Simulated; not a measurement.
# Br3Au4, a composed functional: a self-consistent calculation at fixed positions

Program: an electronic-structure code (development build), plane waves with its own PAW datasets. The cell is a crystal's, with a point defect. It was generated, and needn't be a real material.

## Input

Lengths are in Å, energies in eV and positions fractional. Keys for the starting density, mixing and convergence are left out.

```yaml
crystal:
  lattice:
    - [4.09789, 0.038101, -0.097628]
    - [0.038101, 4.188972, -0.080935]
    - [-0.276022, -0.228827, 12.235753]
  atoms:
    - { symbol: Br, position: [0.24163, 0.25923, 0.162842] }
    - { symbol: Br, position: [0.248392, 0.20908, 0.658249] }
    - { symbol: Br, position: [0.736113, 0.721785, 0.849105] }
    - { symbol: Au, position: [0.989595, 0.017022, 0.9926] }
    - { symbol: Au, position: [0.483358, 0.987391, 0.503767] }
    - { symbol: Au, position: [0.503882, 0.478653, 0.991489] }
    - { symbol: Au, position: [0.012114, 0.504331, 0.476108] }
kpoints:
  mp_grid: { grid: [5, 4, 2], shift: [0.0, 0.0, 0.0] }
magnetization:
  spin_polarized: false
scf:
  occupations: { method: cold, width: 0.0122 }
  lower_state_search: "off"
hamiltonian:
  pseudopotentials: { kind: paw }
  xc: { exchange: { rpw86: 0.4, pbe: 0.6 }, correlation: vwn5 }
total_charge: -1
basis:
  ecutwfc: 420
```

## Result

- Free energy: -61603.2135 eV per cell, -8800.4591 eV per atom (its zero depends on the PAW datasets)
- Energy extrapolated to zero smearing: -61603.2134 eV per cell
- Valence electrons: 98
- k-points at the start of the run: 22
- Spin: not polarised

Electrons near each atom are the smooth valence density's integral over a sphere (radii in Å: Br 1.40, Au 1.40). The spheres may overlap, only waves up to 11 Å⁻¹ are summed, and the values aren't ionic charges.

| Atom | Electrons |
|---|---|
| Br 1 | 6.16 |
| Br 2 | 6.32 |
| Br 3 | 6.42 |
| Au 4 | 18.05 |
| Au 5 | 17.90 |
| Au 6 | 18.02 |
| Au 7 | 17.77 |

Long-wave Fourier components of the smooth valence density, as its integral over the cell times exp(-iG·r), in electrons:

| h k l | d, Å | Re | Im |
|---|---|---|---|
| 0 0 1 | 12.219 | 3.69 | 4.80 |
| 0 0 2 | 6.110 | 59.3 | 2.68 |
| 0 1 0 | 4.186 | 0.07 | -6.31 |
| 1 0 0 | 4.094 | -0.05 | -5.69 |
| 0 0 3 | 4.073 | -2.87 | 0.54 |
| 0 1 -1 | 4.006 | 2.03 | -5.48 |
| 1 0 -1 | 3.937 | 3.39 | 9.29 |
| 0 1 1 | 3.916 | -4.27 | 0.34 |
| 1 0 1 | 3.829 | -3.43 | 3.18 |
| 0 1 -2 | 3.515 | 10.1 | 6.27 |
| 1 0 -2 | 3.476 | 9.21 | -2.92 |
| 0 1 2 | 3.395 | -8.68 | -5.62 |
| 1 0 2 | 3.331 | -9.67 | 4.55 |
| 0 0 4 | 3.055 | 38.9 | 13.4 |

This state isn't known to be the ground state.
